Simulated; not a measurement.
# Zn6P4, RPBE: a self-consistent calculation at fixed positions

Program: an electronic-structure code (development build), plane waves with its own PAW datasets. The cell is disordered. It was generated, and needn't be a real material.

## Input

Lengths are in Å, energies in eV and positions fractional. Keys for the starting density, mixing and convergence are left out.

```yaml
crystal:
  lattice:
    - [5.318122, 0.920669, -0.246941]
    - [-0.312166, 6.945289, -0.702614]
    - [0.489592, 0.695855, 5.312669]
  atoms:
    - { symbol: Zn, position: [0.254435, 0.680649, 0.766456] }
    - { symbol: Zn, position: [0.654003, 0.624774, 0.410861] }
    - { symbol: Zn, position: [0.002723, 0.310859, 0.282464] }
    - { symbol: Zn, position: [0.747326, 0.857634, 0.811514] }
    - { symbol: Zn, position: [0.345379, 0.016641, 0.482293] }
    - { symbol: Zn, position: [0.575819, 0.235439, 0.999724] }
    - { symbol: P, position: [0.174861, 0.663743, 0.271388] }
    - { symbol: P, position: [0.942372, 0.412313, 0.768603] }
    - { symbol: P, position: [0.827096, 0.962491, 0.292198] }
    - { symbol: P, position: [0.190691, 0.028476, 0.972231] }
kpoints:
  mp_grid: { grid: [4, 3, 4], shift: [0.0, 0.5, 0.0] }
magnetization:
  spin_polarized: false
scf:
  occupations: { method: fermi_dirac }
  lower_state_search: "off"
hamiltonian:
  pseudopotentials: { kind: paw }
  xc: rpbe
basis:
  ecutwfc: 420
```

## Result

- Free energy: -22978.8951 eV per cell, -2297.8895 eV per atom (its zero depends on the PAW datasets)
- Energy extrapolated to zero smearing: -22978.8208 eV per cell
- Valence electrons: 92
- k-points at the start of the run: 26
- Spin: not polarised

Electrons near each atom are the smooth valence density's integral over a sphere (radii in Å: Zn 1.40, P 1.39). The spheres may overlap, only waves up to 11 Å⁻¹ are summed, and the values aren't ionic charges.

| Atom | Electrons |
|---|---|
| Zn 1 | 11.06 |
| Zn 2 | 11.02 |
| Zn 3 | 11.05 |
| Zn 4 | 10.94 |
| Zn 5 | 11.00 |
| Zn 6 | 10.96 |
| P 7 | 4.19 |
| P 8 | 4.10 |
| P 9 | 4.31 |
| P 10 | 4.24 |

Long-wave Fourier components of the smooth valence density, as its integral over the cell times exp(-iG·r), in electrons:

| h k l | d, Å | Re | Im |
|---|---|---|---|
| 0 1 0 | 6.928 | 4.71 | 5.61 |
| 0 0 1 | 5.368 | -3.39 | 0.33 |
| 1 0 0 | 5.346 | -3.14 | 2.52 |
| 1 1 0 | 4.523 | -6.04 | -7.21 |
| 0 1 1 | 4.278 | -14.6 | -5.75 |
| 0 1 -1 | 4.209 | 18.1 | -14.6 |
| 1 -1 0 | 3.991 | -7.19 | 1.58 |
| 1 0 1 | 3.915 | 3.35 | -0.48 |
| 1 0 -1 | 3.673 | -2.99 | 11.3 |
| 1 1 1 | 3.575 | -6.55 | 27.3 |
| 0 2 0 | 3.464 | -10.1 | -4.16 |
| 1 1 -1 | 3.353 | 25.3 | 19.7 |
| 1 -1 1 | 3.263 | -5.99 | -3.30 |
| 1 -1 -1 | 3.146 | -3.58 | 4.00 |

This state isn't known to be the ground state.
